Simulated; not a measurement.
# Fe2P2, r2SCAN: a self-consistent calculation at fixed positions

Program: an electronic-structure code (development build), plane waves with its own PAW datasets. The cell is a known structure type with other elements put in, at an estimated volume. It was generated, and needn't be a real material.

## Input

Lengths are in Å, energies in eV and positions fractional. Keys for the starting density, mixing and convergence are left out.

```yaml
crystal:
  lattice:
    - [5.10630357, 2.55315179, 2.55315179]
    - [2.55315179, 5.10630357, 2.55315179]
    - [2.55315179, 2.55315179, 5.10630357]
  atoms:
    - { symbol: Fe, position: [0.0, 0.0, 0.0], spin: 5.0 }
    - { symbol: Fe, position: [0.5, 0.5, 0.5], spin: -5.0 }
    - { symbol: P, position: [0.25, 0.25, 0.25] }
    - { symbol: P, position: [0.75, 0.75, 0.75] }
kpoints:
  mp_grid: { grid: [6, 6, 6], shift: [0.0, 0.0, 0.0] }
magnetization:
  spin_polarized: true
scf:
  occupations: { method: fermi_dirac, width: 0.0384 }
hamiltonian:
  pseudopotentials: { kind: paw }
  xc: r2scan
basis:
  ecutwfc: 500
```

## Result

- Free energy: -10489.4514 eV per cell, -2622.3628 eV per atom (its zero depends on the PAW datasets)
- Energy extrapolated to zero smearing: -10489.4447 eV per cell
- Valence electrons: 42
- k-points at the start of the run: 32
- Spin: collinear
- Total spin moment of the cell: about 0.0 μB

Electrons near each atom are the smooth valence density's integral over a sphere (radii in Å: Fe 1.40, P 1.39). The spheres may overlap, only waves up to 11 Å⁻¹ are summed, and the values aren't ionic charges. The spin moments are the program's own, from other spheres that don't overlap.

| Atom | Electrons | Spin moment, μB |
|---|---|---|
| Fe 1 | 15.19 | 3.39 |
| Fe 2 | 15.19 | -3.39 |
| P 3 | 4.57 | 0.00 |
| P 4 | 4.57 | 0.00 |

Long-wave Fourier components of the smooth valence density, as its integral over the cell times exp(-iG·r), in electrons:

| h k l | d, Å | Re | Im |
|---|---|---|---|
| 2 2 2 | 2.948 | 18.9 | 0.00 |
| 0 1 1 | 2.948 | 18.9 | 0.00 |
| 1 0 1 | 2.948 | 18.9 | 0.00 |
| 1 1 0 | 2.948 | 18.9 | 0.00 |
| 1 2 1 | 2.553 | 22.7 | 0.00 |
| 2 1 1 | 2.553 | 22.7 | 0.00 |
| 1 1 2 | 2.553 | 22.7 | 0.00 |
| 3 2 3 | 1.805 | 15.2 | 0.00 |
| 3 3 2 | 1.805 | 15.2 | 0.00 |
| 2 3 3 | 1.805 | 15.2 | 0.00 |
| 0 1 -1 | 1.805 | 15.2 | 0.00 |
| 1 0 -1 | 1.805 | 15.2 | 0.00 |
| 1 -1 0 | 1.805 | 15.2 | 0.00 |
| 4 3 3 | 1.540 | 12.8 | 0.00 |

This state isn't known to be the ground state.
